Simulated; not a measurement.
# Au12S10Cs8, r2SCAN: a self-consistent calculation at fixed positions

Program: an electronic-structure code (development build), plane waves with its own PAW datasets. The cell is a slab in vacuum. It was generated, and needn't be a real material.

## Input

Lengths are in Å, energies in eV and positions fractional. Keys for the starting density, mixing and convergence are left out.

```yaml
crystal:
  lattice:
    - [10.43951, 0.0, 0.0]
    - [-4.950941, 10.475676, 0.0]
    - [0.0, 0.0, 18.331052]
  atoms:
    - { symbol: Au, position: [0.755169, 0.580286, 0.022715] }
    - { symbol: Au, position: [0.881933, 0.826168, 0.274331] }
    - { symbol: Au, position: [0.490595, 0.26058, 0.101643] }
    - { symbol: Au, position: [0.617435, 0.511133, 0.37559] }
    - { symbol: Au, position: [0.883929, 0.371638, 0.081915] }
    - { symbol: Au, position: [0.004964, 0.61843, 0.337187] }
    - { symbol: Au, position: [0.64956, 0.91994, 0.232107] }
    - { symbol: Au, position: [0.807064, 0.189096, 0.489902] }
    - { symbol: Au, position: [0.204072, 0.498836, 0.041448] }
    - { symbol: Au, position: [0.34652, 0.746493, 0.289464] }
    - { symbol: Au, position: [0.397296, 0.006579, 0.199932] }
    - { symbol: Au, position: [0.512391, 0.248119, 0.468844] }
    - { symbol: S, position: [0.750916, 0.772757, 0.033047] }
    - { symbol: S, position: [0.902935, 0.998863, 0.269934] }
    - { symbol: S, position: [0.361956, 0.228877, 0.228656] }
    - { symbol: S, position: [0.483716, 0.442984, 0.482067] }
    - { symbol: S, position: [0.07988, 0.404988, 0.162452] }
    - { symbol: S, position: [0.216462, 0.650403, 0.422095] }
    - { symbol: Cs, position: [0.053473, 0.104595, 0.104449] }
    - { symbol: Cs, position: [0.16106, 0.327594, 0.351138] }
    - { symbol: Cs, position: [0.082895, 0.721451, 0.119891] }
    - { symbol: Cs, position: [0.198364, 0.960396, 0.391033] }
    - { symbol: Cs, position: [0.500112, 0.5686, 0.182016] }
    - { symbol: Cs, position: [0.616751, 0.806514, 0.433151] }
    - { symbol: Cs, position: [0.622526, 0.039046, 0.033384] }
    - { symbol: Cs, position: [0.747457, 0.264208, 0.268506] }
    - { symbol: S, position: [0.422961, 0.849565, 0.174333] }
    - { symbol: S, position: [0.563666, 0.073817, 0.435997] }
    - { symbol: S, position: [0.682994, 0.3435, 0.027081] }
    - { symbol: S, position: [0.807366, 0.594063, 0.267542] }
kpoints:
  mp_grid: { grid: [2, 2, 1], shift: [0.0, 0.5, 0.0] }
magnetization:
  spin_polarized: false
scf:
  occupations: { method: fermi_dirac }
  lower_state_search: "off"
hamiltonian:
  pseudopotentials: { kind: paw }
  xc: r2scan
basis:
  ecutwfc: 500
```

## Result

- Free energy: -212517.3347 eV per cell, -7083.9112 eV per atom (its zero depends on the PAW datasets)
- Energy extrapolated to zero smearing: -212517.1955 eV per cell
- Valence electrons: 360
- k-points at the start of the run: 2
- Spin: not polarised

Electrons near each atom are the smooth valence density's integral over a sphere (radii in Å: Au 1.40, S 1.32, Cs 1.40). The spheres may overlap, only waves up to 11 Å⁻¹ are summed, and the values aren't ionic charges.

| Atom | Electrons |
|---|---|
| Au 1 | 17.86 |
| Au 2 | 18.35 |
| Au 3 | 17.84 |
| Au 4 | 17.79 |
| Au 5 | 17.97 |
| Au 6 | 17.79 |
| Au 7 | 17.83 |
| Au 8 | 17.65 |
| Au 9 | 17.67 |
| Au 10 | 17.75 |
| Au 11 | 18.12 |
| Au 12 | 17.82 |
| S 13 | 5.25 |
| S 14 | 6.08 |
| S 15 | 5.13 |
| S 16 | 5.28 |
| S 17 | 5.21 |
| S 18 | 5.08 |
| Cs 19 | 6.68 |
| Cs 20 | 6.67 |
| Cs 21 | 6.68 |
| Cs 22 | 6.67 |
| Cs 23 | 6.68 |
| Cs 24 | 6.68 |
| Cs 25 | 6.68 |
| Cs 26 | 6.67 |
| S 27 | 5.96 |
| S 28 | 5.21 |
| S 29 | 5.58 |
| S 30 | 5.36 |

Long-wave Fourier components of the smooth valence density, as the integral over the cell of the density times exp(-iG·r), in electrons:

| h k l | d, Å | Re | Im |
|---|---|---|---|
| 0 0 1 | 18.331 | 13.0 | -216 |
| 0 1 0 | 10.476 | -25.0 | -2.88 |
| 1 0 0 | 9.438 | -35.5 | 46.5 |
| 1 -1 0 | 9.247 | -38.8 | -26.6 |
| 0 0 2 | 9.165 | 10.7 | -8.44 |
| 0 1 1 | 9.095 | 4.62 | -1.24 |
| 0 1 -1 | 9.095 | -51.4 | 6.11 |
| 1 0 1 | 8.392 | 29.0 | 15.8 |
| 1 0 -1 | 8.392 | 6.93 | -18.5 |
| 1 -1 1 | 8.256 | -17.7 | 21.9 |
| 1 -1 -1 | 8.256 | 8.58 | -18.8 |
| 0 1 2 | 6.898 | -86.2 | -77.4 |
| 0 1 -2 | 6.898 | -14.0 | -57.9 |
| 1 0 2 | 6.575 | -12.9 | 32.7 |

This state isn't known to be the ground state.
